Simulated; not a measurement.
# CeS4, BLYP: a self-consistent calculation at fixed positions

Program: an electronic-structure code (development build), plane waves with its own PAW datasets. The system is an isolated atom, molecule or cluster in a periodic box.

## Input

Lengths are in Å, energies in eV and positions fractional. Keys for the starting density, mixing and convergence are left out.

```yaml
crystal:
  lattice:
    - [11.714007, 0.0, 0.0]
    - [0.0, 11.714007, 0.0]
    - [0.0, 0.0, 11.714007]
  atoms:
    - { symbol: Ce, position: [0.5, 0.5, 0.5] }
    - { symbol: S, position: [0.641480618, 0.641480618, 0.641480618] }
    - { symbol: S, position: [0.641480618, 0.358519382, 0.358519382] }
    - { symbol: S, position: [0.358519382, 0.641480618, 0.358519382] }
    - { symbol: S, position: [0.358519382, 0.358519382, 0.641480618] }
  symmetry: { detect: false, time_reversal: true }
kpoints:
  mp_grid: { grid: [1, 1, 1], shift: [0.0, 0.0, 0.0] }
magnetization:
  spin_polarized: false
scf:
  occupations: { method: fermi_dirac }
  lower_state_search: "off"
hamiltonian:
  pseudopotentials: { kind: paw }
  xc: blyp
basis:
  ecutwfc: 420
```

## Result

- Free energy: -10218.9338 eV per cell, -2043.7868 eV per atom (its zero depends on the PAW datasets)
- Energy extrapolated to zero smearing: -10218.5241 eV per cell
- Valence electrons: 36
- k-points at the start of the run: 1
- Spin: not polarised

Electrons near each atom are the smooth valence density's integral over a sphere (radii in Å: Ce 1.40, S 1.32). The spheres may overlap, only waves up to 11 Å⁻¹ are summed, and the values aren't ionic charges.

| Atom | Electrons |
|---|---|
| Ce 1 | 9.15 |
| S 2 | 4.91 |
| S 3 | 4.91 |
| S 4 | 4.91 |
| S 5 | 4.91 |

Long-wave Fourier components of the smooth valence density, as its integral over the cell times exp(-iG·r), in electrons:

| h k l | d, Å | Re | Im |
|---|---|---|---|
| 0 0 1 | 11.714 | -25.2 | 0.00 |
| 0 1 0 | 11.714 | -25.2 | 0.00 |
| 1 0 0 | 11.714 | -25.2 | 0.00 |
| 0 1 1 | 8.283 | 18.6 | 0.00 |
| 0 1 -1 | 8.283 | 18.6 | 0.00 |
| 1 0 1 | 8.283 | 18.6 | 0.00 |
| 1 0 -1 | 8.283 | 18.6 | 0.00 |
| 1 1 0 | 8.283 | 18.6 | 0.00 |
| 1 -1 0 | 8.283 | 18.6 | 0.00 |
| 1 1 1 | 6.763 | -14.4 | -9.67 |
| 1 1 -1 | 6.763 | -14.4 | 9.67 |
| 1 -1 1 | 6.763 | -14.4 | 9.67 |
| 1 -1 -1 | 6.763 | -14.4 | -9.67 |
| 0 0 2 | 5.857 | 4.77 | 0.00 |

This state isn't known to be the ground state.
